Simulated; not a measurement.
# HoSi2Ni2, r2SCAN: a self-consistent calculation at fixed positions

Program: an electronic-structure code (development build), plane waves with its own PAW datasets. The cell is a known structure type with other elements put in, at an estimated volume. It was generated, and needn't be a real material.

## Input

Lengths are in Å, energies in eV and positions fractional. Keys for the starting density, mixing and convergence are left out.

```yaml
crystal:
  lattice:
    - [0.0, 3.838114, 0.0]
    - [3.838114, 0.0, 0.0]
    - [1.919057, 1.919057, -4.761372]
  atoms:
    - { symbol: Ho, position: [0.0, 0.0, 0.0] }
    - { symbol: Si, position: [0.3739, 0.3739, 0.2522] }
    - { symbol: Si, position: [0.6261, 0.6261, 0.7478] }
    - { symbol: Ni, position: [0.75, 0.25, 0.5] }
    - { symbol: Ni, position: [0.25, 0.75, 0.5] }
kpoints:
  mp_grid: { grid: [5, 5, 4], shift: [0.5, 0.5, 0.0] }
magnetization:
  spin_polarized: false
scf:
  occupations: { method: fermi_dirac, width: 0.0204 }
hamiltonian:
  pseudopotentials: { kind: paw }
  xc: r2scan
basis:
  ecutwfc: 500
```

## Result

- Free energy: -24300.4019 eV per cell, -4860.0804 eV per atom (its zero depends on the PAW datasets)
- Energy extrapolated to zero smearing: -24300.3852 eV per cell
- Valence electrons: 65
- k-points at the start of the run: 51 (the crystal's symmetry wasn't imposed)
- Spin: not polarised

Electrons near each atom are the smooth valence density's integral over a sphere (radii in Å: Ho 1.40, Si 1.40, Ni 1.38). The spheres may overlap, only waves up to 11 Å⁻¹ are summed, and the values aren't ionic charges.

| Atom | Electrons |
|---|---|
| Ho 1 | 19.05 |
| Si 2 | 3.94 |
| Si 3 | 3.94 |
| Ni 4 | 18.27 |
| Ni 5 | 18.27 |

Long-wave Fourier components of the smooth valence density, as its integral over the cell times exp(-iG·r), in electrons:

| h k l | d, Å | Re | Im |
|---|---|---|---|
| 0 0 1 | 4.761 | -14.9 | 0.00 |
| 0 1 0 | 3.560 | 12.7 | 0.00 |
| 0 1 1 | 3.560 | 12.7 | 0.00 |
| 1 0 0 | 3.560 | 12.7 | 0.00 |
| 1 0 1 | 3.560 | 12.7 | 0.00 |
| 1 1 1 | 2.714 | -11.8 | 0.00 |
| 1 -1 0 | 2.714 | -11.8 | 0.00 |
| 0 1 2 | 2.446 | 12.2 | 0.00 |
| 0 1 -1 | 2.446 | 12.2 | 0.00 |
| 1 0 2 | 2.446 | 12.2 | 0.00 |
| 1 0 -1 | 2.446 | 12.2 | 0.00 |
| 0 0 2 | 2.381 | 34.2 | 0.00 |
| 1 1 0 | 2.358 | 34.8 | 0.00 |
| 1 1 2 | 2.358 | 34.8 | 0.00 |

This state isn't known to be the ground state.
